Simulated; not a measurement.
# Bi2YIO4, PBE: a self-consistent calculation at fixed positions

Program: an electronic-structure code (development build), plane waves with its own PAW datasets. The cell is disordered. It was generated, and needn't be a real material.

## Input

Lengths are in Å, energies in eV and positions fractional. Keys for the starting density, mixing and convergence are left out.

```yaml
crystal:
  lattice:
    - [5.893021, -0.717135, 0.953056]
    - [0.419895, 4.7126, 0.218743]
    - [-0.251293, 0.881604, 5.810432]
  atoms:
    - { symbol: Bi, position: [0.525625, 0.789337, 0.712289] }
    - { symbol: Bi, position: [0.015877, 0.669297, 0.809335] }
    - { symbol: "Y", position: [0.709037, 0.390353, 0.31985] }
    - { symbol: I, position: [0.215282, 0.699696, 0.306791] }
    - { symbol: O, position: [0.554269, 0.969355, 0.086147] }
    - { symbol: O, position: [0.246009, 0.197162, 0.068245] }
    - { symbol: O, position: [0.940996, 0.122548, 0.977989] }
    - { symbol: O, position: [0.27086, 0.241298, 0.722174] }
kpoints:
  mp_grid: { grid: [3, 4, 3], shift: [0.0, 0.0, 0.5] }
magnetization:
  spin_polarized: false
scf:
  occupations: { method: fermi_dirac }
  lower_state_search: "off"
hamiltonian:
  pseudopotentials: { kind: paw }
  xc: pbe
basis:
  ecutwfc: 420
```

## Result

- Free energy: -38412.9196 eV per cell, -4801.6150 eV per atom (its zero depends on the PAW datasets)
- Energy extrapolated to zero smearing: -38412.8244 eV per cell
- Valence electrons: 82
- k-points at the start of the run: 19
- Spin: not polarised

Electrons near each atom are the smooth valence density's integral over a sphere (radii in Å: Bi 1.40, Y 1.40, I 1.40, O 0.95). The spheres may overlap, only waves up to 11 Å⁻¹ are summed, and the values aren't ionic charges.

| Atom | Electrons |
|---|---|
| Bi 1 | 12.74 |
| Bi 2 | 12.66 |
| Y 3 | 8.60 |
| I 4 | 15.01 |
| O 5 | 5.38 |
| O 6 | 5.27 |
| O 7 | 5.35 |
| O 8 | 5.33 |

Long-wave Fourier components of the smooth valence density, as the integral over the cell of the density times exp(-iG·r), in electrons:

| h k l | d, Å | Re | Im |
|---|---|---|---|
| 1 0 0 | 5.979 | 0.34 | -12.4 |
| 0 0 1 | 5.743 | 7.35 | 3.22 |
| 0 1 0 | 4.645 | -1.43 | 15.2 |
| 1 0 1 | 4.374 | 4.37 | 1.44 |
| 0 1 1 | 4.013 | 3.97 | -3.90 |
| 1 0 -1 | 3.943 | 9.01 | -0.64 |
| 1 -1 0 | 3.749 | -13.4 | 1.75 |
| 1 1 0 | 3.592 | -2.19 | -0.04 |
| 1 1 1 | 3.386 | -6.35 | -18.0 |
| 0 1 -1 | 3.311 | 14.7 | -9.91 |
| 1 -1 -1 | 3.280 | 9.20 | -9.57 |
| 1 -1 1 | 3.015 | 0.49 | 13.6 |
| 2 0 0 | 2.989 | -0.52 | -9.69 |
| 0 0 2 | 2.872 | -17.8 | 4.36 |

This state isn't known to be the ground state.
